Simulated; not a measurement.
# Ag3BO3, a composed functional: a self-consistent calculation at fixed positions

Program: an electronic-structure code (development build), plane waves with its own PAW datasets. The cell matches entry 1509905 of the Crystallography Open Database, at 1.020 times its volume per atom.

## Input

Lengths are in Å, energies in eV and positions fractional. Keys for the starting density, mixing and convergence are left out.

```yaml
crystal:
  lattice:
    - [4.969561, 2.869178, 1.134548]
    - [-4.969561, 2.869178, 1.134548]
    - [0.0, -5.738356, 1.134548]
  atoms:
    - { symbol: Ag, position: [0.5005, 0.4995, 0.0] }
    - { symbol: Ag, position: [0.0, 0.5005, 0.4995] }
    - { symbol: Ag, position: [0.4995, 0.0, 0.5005] }
    - { symbol: B, position: [0.0, 0.0, 0.0] }
    - { symbol: O, position: [0.862, 0.138, 0.0] }
    - { symbol: O, position: [0.0, 0.862, 0.138] }
    - { symbol: O, position: [0.138, 0.0, 0.862] }
kpoints:
  mp_grid: { grid: [6, 6, 6], shift: [0.5, 0.5, 0.5] }
magnetization:
  spin_polarized: false
scf:
  occupations: { method: methfessel_paxton, width: 0.076 }
  lower_state_search: "off"
hamiltonian:
  pseudopotentials: { kind: paw }
  xc: { exchange: r2scan, correlation: pbe }
basis:
  ecutwfc: 500
```

## Result

- Free energy: -24672.0868 eV per cell, -3524.5838 eV per atom (its zero depends on the PAW datasets)
- Energy extrapolated to zero smearing: -24672.0868 eV per cell
- Valence electrons: 78
- k-points at the start of the run: 28
- Spin: not polarised

Electrons near each atom are the smooth valence density's integral over a sphere (radii in Å: Ag 1.40, B 1.15, O 0.95). The spheres may overlap, only waves up to 11 Å⁻¹ are summed, and the values aren't ionic charges.

| Atom | Electrons |
|---|---|
| Ag 1 | 18.01 |
| Ag 2 | 18.01 |
| Ag 3 | 18.01 |
| B 4 | 5.38 |
| O 5 | 5.89 |
| O 6 | 5.89 |
| O 7 | 5.89 |

Long-wave Fourier components of the smooth valence density, as its integral over the cell times exp(-iG·r), in electrons:

| h k l | d, Å | Re | Im |
|---|---|---|---|
| 0 1 -1 | 4.970 | -7.89 | -3.12 |
| 1 0 -1 | 4.970 | -7.89 | 3.12 |
| 1 -1 0 | 4.970 | -7.89 | -3.12 |
| 0 0 1 | 3.165 | -1.16 | 0.00 |
| 0 1 0 | 3.165 | -1.16 | 0.00 |
| 1 0 0 | 3.165 | -1.16 | 0.00 |
| 1 1 -2 | 2.869 | -14.4 | 0.00 |
| 1 -2 1 | 2.869 | -14.4 | 0.00 |
| 2 -1 -1 | 2.869 | -14.4 | 0.00 |
| 1 1 -1 | 2.670 | 38.5 | 0.00 |
| 1 -1 1 | 2.670 | 38.5 | 0.00 |
| 1 -1 -1 | 2.670 | 38.5 | 0.00 |
| 0 2 -2 | 2.485 | 28.4 | -8.99 |
| 2 0 -2 | 2.485 | 28.4 | 8.99 |

This state isn't known to be the ground state.
